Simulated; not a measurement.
# HfGa, r2SCAN: a self-consistent calculation at fixed positions

Program: an electronic-structure code (development build), plane waves with its own PAW datasets. The cell is a known structure type with other elements put in, then strained and with its atoms displaced. It was generated, and needn't be a real material.

## Input

Lengths are in Å, energies in eV and positions fractional. Keys for the starting density, mixing and convergence are left out.

```yaml
crystal:
  lattice:
    - [0.084182, 2.638896, 2.648658]
    - [2.631333, 0.124093, 2.608748]
    - [2.737378, 2.705031, 0.018047]
  atoms:
    - { symbol: Hf, position: [0.487745, 0.453002, 0.523684] }
    - { symbol: Ga, position: [0.921985, 0.079861, 0.05792] }
kpoints:
  mp_grid: { grid: [6, 6, 6], shift: [0.0, 0.0, 0.0] }
magnetization:
  spin_polarized: false
scf:
  occupations: { method: tetrahedron }
  lower_state_search: "off"
hamiltonian:
  pseudopotentials: { kind: paw }
  xc: r2scan
basis:
  ecutwfc: 500
```

## Result

- Free energy: -19522.3918 eV per cell, -9761.1959 eV per atom (its zero depends on the PAW datasets)
- Valence electrons: 39
- k-points at the start of the run: 112
- Spin: not polarised

Electrons near each atom are the smooth valence density's integral over a sphere (radii in Å: Hf 1.40, Ga 1.40). The spheres may overlap, only waves up to 11 Å⁻¹ are summed, and the values aren't ionic charges.

| Atom | Electrons |
|---|---|
| Hf 1 | 24.22 |
| Ga 2 | 12.86 |

Long-wave Fourier components of the smooth valence density, as its integral over the cell times exp(-iG·r), in electrons:

| h k l | d, Å | Re | Im |
|---|---|---|---|
| 1 1 1 | 3.116 | -8.70 | -7.40 |
| 0 0 1 | 3.087 | -8.85 | -0.70 |
| 1 0 0 | 2.986 | -9.23 | 2.97 |
| 0 1 0 | 2.925 | -8.44 | -9.35 |
| 0 1 1 | 2.637 | 21.0 | -4.17 |
| 1 1 0 | 2.619 | 23.0 | 5.60 |
| 1 0 1 | 2.604 | 23.9 | -0.06 |
| 1 1 2 | 1.924 | 16.5 | -3.62 |
| 2 1 1 | 1.868 | 17.1 | 4.05 |
| 1 0 -1 | 1.867 | 15.1 | 7.40 |
| 1 2 1 | 1.849 | 13.7 | 0.49 |
| 0 1 -1 | 1.826 | 16.1 | 3.79 |
| 1 -1 0 | 1.789 | 13.7 | 2.98 |
| 0 1 2 | 1.621 | -7.15 | -5.32 |

This state isn't known to be the ground state.
